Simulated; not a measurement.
# BaP2F8Zr, r2SCAN: a self-consistent calculation at fixed positions

Program: an electronic-structure code (development build), plane waves with its own PAW datasets. The cell is a known structure type with other elements put in, at an estimated volume. It was generated, and needn't be a real material.

## Input

Lengths are in Å, energies in eV and positions fractional. Keys for the starting density, mixing and convergence are left out.

```yaml
crystal:
  lattice:
    - [5.460691, 0.0, 0.0]
    - [-2.730345, 4.729098, 0.0]
    - [0.0, 0.0, 8.185538]
  atoms:
    - { symbol: Ba, position: [0.0, 0.0, 0.0] }
    - { symbol: P, position: [0.3333, 0.6667, 0.732] }
    - { symbol: P, position: [0.6667, 0.3333, 0.268] }
    - { symbol: F, position: [0.3333, 0.6667, 0.9298] }
    - { symbol: F, position: [0.6667, 0.3333, 0.0702] }
    - { symbol: Zr, position: [0.0, 0.0, 0.5] }
    - { symbol: F, position: [0.1745, 0.349, 0.6655] }
    - { symbol: F, position: [0.651, 0.8255, 0.6655] }
    - { symbol: F, position: [0.1745, 0.8255, 0.6655] }
    - { symbol: F, position: [0.349, 0.1745, 0.3345] }
    - { symbol: F, position: [0.8255, 0.651, 0.3345] }
    - { symbol: F, position: [0.8255, 0.1745, 0.3345] }
kpoints:
  mp_grid: { grid: [4, 4, 3], shift: [0.0, 0.0, 0.0] }
magnetization:
  spin_polarized: false
scf:
  occupations: { method: fermi_dirac }
  lower_state_search: "off"
hamiltonian:
  pseudopotentials: { kind: paw }
  xc: r2scan
basis:
  ecutwfc: 500
```

## Result

- Free energy: -18144.7994 eV per cell, -1512.0666 eV per atom (its zero depends on the PAW datasets)
- Energy extrapolated to zero smearing: -18144.6151 eV per cell
- Valence electrons: 88
- k-points at the start of the run: 17
- Spin: not polarised

Electrons near each atom are the smooth valence density's integral over a sphere (radii in Å: Ba 1.40, P 1.39, F 0.96, Zr 1.40). The spheres may overlap, only waves up to 11 Å⁻¹ are summed, and the values aren't ionic charges.

| Atom | Electrons |
|---|---|
| Ba 1 | 7.36 |
| P 2 | 8.88 |
| P 3 | 8.88 |
| F 4 | 6.82 |
| F 5 | 6.82 |
| Zr 6 | 10.48 |
| F 7 | 6.90 |
| F 8 | 6.90 |
| F 9 | 6.90 |
| F 10 | 6.90 |
| F 11 | 6.90 |
| F 12 | 6.90 |

Long-wave Fourier components of the smooth valence density, as its integral over the cell times exp(-iG·r), in electrons:

| h k l | d, Å | Re | Im |
|---|---|---|---|
| 0 0 1 | 8.185 | -11.5 | 0.00 |
| 1 0 0 | 4.729 | 9.45 | 0.00 |
| 0 1 0 | 4.729 | 9.45 | 0.00 |
| 1 -1 0 | 4.729 | 9.45 | 0.00 |
| 1 0 1 | 4.095 | 8.93 | 0.00 |
| 1 0 -1 | 4.095 | -28.9 | 0.00 |
| 0 1 1 | 4.095 | -28.9 | 0.00 |
| 0 1 -1 | 4.095 | 8.93 | 0.00 |
| 1 -1 1 | 4.095 | -28.9 | 0.00 |
| 1 -1 -1 | 4.095 | 8.93 | 0.00 |
| 0 0 2 | 4.093 | -1.97 | 0.00 |
| 1 0 2 | 3.095 | 3.67 | 0.00 |
| 1 0 -2 | 3.095 | 8.80 | 0.00 |
| 0 1 2 | 3.095 | 8.80 | 0.00 |

This state isn't known to be the ground state.
